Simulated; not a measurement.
# B4Pd4Ir4, PBE: a self-consistent calculation at fixed positions

Program: an electronic-structure code (development build), plane waves with its own PAW datasets. The cell is disordered. It was generated, and needn't be a real material.

## Input

Lengths are in Å, energies in eV and positions fractional. Keys for the starting density, mixing and convergence are left out.

```yaml
crystal:
  lattice:
    - [4.869731, 0.334923, -0.155841]
    - [1.137897, 5.724206, -0.10455]
    - [0.521665, 0.114776, 5.985439]
  atoms:
    - { symbol: B, position: [0.226998, 0.475672, 0.816746] }
    - { symbol: B, position: [0.547684, 0.696347, 0.982734] }
    - { symbol: B, position: [0.576378, 0.630158, 0.672931] }
    - { symbol: B, position: [0.444236, 0.384653, 0.542373] }
    - { symbol: Pd, position: [0.888491, 0.306004, 0.958583] }
    - { symbol: Pd, position: [0.71499, 0.557802, 0.312825] }
    - { symbol: Pd, position: [0.12224, 0.7755, 0.565646] }
    - { symbol: Pd, position: [0.489186, 0.088907, 0.924634] }
    - { symbol: Ir, position: [0.057698, 0.234376, 0.541715] }
    - { symbol: Ir, position: [0.260728, 0.437713, 0.199541] }
    - { symbol: Ir, position: [0.969698, 0.870888, 0.105627] }
    - { symbol: Ir, position: [0.58288, 0.000198, 0.434095] }
kpoints:
  mp_grid: { grid: [4, 3, 3], shift: [0.5, 0.0, 0.5] }
magnetization:
  spin_polarized: false
scf:
  occupations: { method: fermi_dirac }
  lower_state_search: "off"
hamiltonian:
  pseudopotentials: { kind: paw }
  xc: pbe
basis:
  ecutwfc: 420
```

## Result

- Free energy: -76249.7303 eV per cell, -6354.1442 eV per atom (its zero depends on the PAW datasets)
- Energy extrapolated to zero smearing: -76249.5410 eV per cell
- Valence electrons: 152
- k-points at the start of the run: 18
- Spin: not polarised

Electrons near each atom are the smooth valence density's integral over a sphere (radii in Å: B 1.15, Pd 1.40, Ir 1.40). The spheres may overlap, only waves up to 11 Å⁻¹ are summed, and the values aren't ionic charges.

| Atom | Electrons |
|---|---|
| B 1 | 2.69 |
| B 2 | 2.57 |
| B 3 | 2.68 |
| B 4 | 2.98 |
| Pd 5 | 17.50 |
| Pd 6 | 17.75 |
| Pd 7 | 17.36 |
| Pd 8 | 17.35 |
| Ir 9 | 15.95 |
| Ir 10 | 16.11 |
| Ir 11 | 15.80 |
| Ir 12 | 15.88 |

Long-wave Fourier components of the smooth valence density, as its integral over the cell times exp(-iG·r), in electrons:

| h k l | d, Å | Re | Im |
|---|---|---|---|
| 0 0 1 | 6.000 | -2.67 | -16.8 |
| 0 1 0 | 5.633 | 1.77 | -9.37 |
| 1 0 0 | 4.706 | 11.6 | 2.58 |
| 1 1 0 | 4.191 | -8.95 | 4.42 |
| 0 1 1 | 4.113 | 9.29 | 0.86 |
| 0 1 -1 | 4.100 | -9.24 | -28.9 |
| 1 0 1 | 3.803 | 7.30 | 9.86 |
| 1 0 -1 | 3.611 | -9.71 | 5.81 |
| 1 1 1 | 3.519 | 6.15 | 10.9 |
| 1 1 -1 | 3.358 | -6.42 | 1.22 |
| 1 -1 0 | 3.221 | -8.36 | -0.75 |
| 0 0 2 | 3.000 | 26.9 | 1.28 |
| 1 -1 1 | 2.880 | -4.47 | -18.8 |
| 0 2 0 | 2.816 | 0.75 | 6.99 |

This state isn't known to be the ground state.
